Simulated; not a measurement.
# K11F12, r2SCAN: a self-consistent calculation at fixed positions

Program: an electronic-structure code (development build), plane waves with its own PAW datasets. The cell is a crystal's, with a point defect. It was generated, and needn't be a real material.

## Input

Lengths are in Å, energies in eV and positions fractional. Keys for the starting density, mixing and convergence are left out.

```yaml
crystal:
  lattice:
    - [0.0, 5.38094114, 5.38094114]
    - [5.38094114, 0.0, 5.38094114]
    - [8.07141172, 8.07141172, 0.0]
  atoms:
    - { symbol: K, position: [0.0, 0.0, 0.333333333] }
    - { symbol: K, position: [0.0, 0.0, 0.666666667] }
    - { symbol: K, position: [0.0, 0.5, 0.0] }
    - { symbol: K, position: [0.0, 0.5, 0.333333333] }
    - { symbol: K, position: [0.0, 0.5, 0.666666667] }
    - { symbol: K, position: [0.5, 0.0, 0.0] }
    - { symbol: K, position: [0.5, 0.0, 0.333333333] }
    - { symbol: K, position: [0.5, 0.0, 0.666666667] }
    - { symbol: K, position: [0.5, 0.5, 0.0] }
    - { symbol: K, position: [0.5, 0.5, 0.333333333] }
    - { symbol: K, position: [0.5, 0.5, 0.666666667] }
    - { symbol: F, position: [0.25, 0.25, 0.166666667] }
    - { symbol: F, position: [0.25, 0.25, 0.5] }
    - { symbol: F, position: [0.258340412, 0.258340412, 0.827773058], spin: 0.1667 }
    - { symbol: F, position: [0.258340412, 0.741659588, 0.172226942], spin: 0.1667 }
    - { symbol: F, position: [0.25, 0.75, 0.5] }
    - { symbol: F, position: [0.258340412, 0.741659588, 0.827773058], spin: 0.1667 }
    - { symbol: F, position: [0.741659588, 0.258340412, 0.172226942], spin: 0.1667 }
    - { symbol: F, position: [0.75, 0.25, 0.5] }
    - { symbol: F, position: [0.741659588, 0.258340412, 0.827773058], spin: 0.1667 }
    - { symbol: F, position: [0.741659588, 0.741659588, 0.172226942], spin: 0.1667 }
    - { symbol: F, position: [0.75, 0.75, 0.5] }
    - { symbol: F, position: [0.75, 0.75, 0.833333333] }
kpoints:
  mp_grid: { grid: [3, 3, 2], shift: [0.5, 0.5, 0.5] }
magnetization:
  spin_polarized: true
scf:
  occupations: { method: fermi_dirac, width: 0.0346 }
hamiltonian:
  pseudopotentials: { kind: paw }
  xc: r2scan
basis:
  ecutwfc: 500
```

## Result

- Free energy: -26713.1170 eV per cell, -1161.4399 eV per atom (its zero depends on the PAW datasets)
- Energy extrapolated to zero smearing: -26713.0758 eV per cell
- Valence electrons: 183
- k-points at the start of the run: 6
- Spin: collinear
- Total spin moment of the cell: about 1.0 μB

Electrons near each atom are the smooth valence density's integral over a sphere (radii in Å: K 1.40, F 0.96). The spheres may overlap, only waves up to 11 Å⁻¹ are summed, and the values aren't ionic charges. The spin moments are the program's own, from other spheres that don't overlap.

| Atom | Electrons | Spin moment, μB |
|---|---|---|
| K 1 | 7.86 | 0.00 |
| K 2 | 7.86 | 0.00 |
| K 3 | 7.85 | 0.00 |
| K 4 | 7.86 | 0.00 |
| K 5 | 7.86 | 0.00 |
| K 6 | 7.85 | 0.00 |
| K 7 | 7.86 | 0.00 |
| K 8 | 7.86 | 0.00 |
| K 9 | 7.85 | 0.00 |
| K 10 | 7.88 | 0.00 |
| K 11 | 7.88 | 0.00 |
| F 12 | 6.71 | 0.01 |
| F 13 | 6.71 | 0.02 |
| F 14 | 6.66 | 0.15 |
| F 15 | 6.66 | 0.15 |
| F 16 | 6.71 | 0.02 |
| F 17 | 6.66 | 0.15 |
| F 18 | 6.66 | 0.15 |
| F 19 | 6.71 | 0.02 |
| F 20 | 6.66 | 0.15 |
| F 21 | 6.66 | 0.15 |
| F 22 | 6.71 | 0.02 |
| F 23 | 6.71 | 0.01 |

Long-wave Fourier components of the smooth valence density, as its integral over the cell times exp(-iG·r), in electrons:

| h k l | d, Å | Re | Im |
|---|---|---|---|
| 0 0 1 | 9.320 | -9.50 | 0.00 |
| 1 1 1 | 6.590 | -9.27 | 0.00 |
| 0 1 1 | 6.213 | -8.32 | 0.00 |
| 1 0 1 | 6.213 | -8.32 | 0.00 |
| 1 0 0 | 6.213 | -9.61 | 0.00 |
| 0 1 0 | 6.213 | -9.61 | 0.00 |
| 1 1 2 | 5.381 | -9.09 | 0.00 |
| 1 1 0 | 5.381 | -7.13 | 0.00 |
| 0 0 2 | 4.660 | -8.92 | 0.00 |
| 0 1 2 | 4.521 | -6.05 | 0.00 |
| 1 0 2 | 4.521 | -6.05 | 0.00 |
| 1 0 -1 | 4.521 | -7.71 | 0.00 |
| 0 1 -1 | 4.521 | -7.71 | 0.00 |
| 1 1 3 | 3.805 | -5.82 | 0.00 |

This state isn't known to be the ground state.
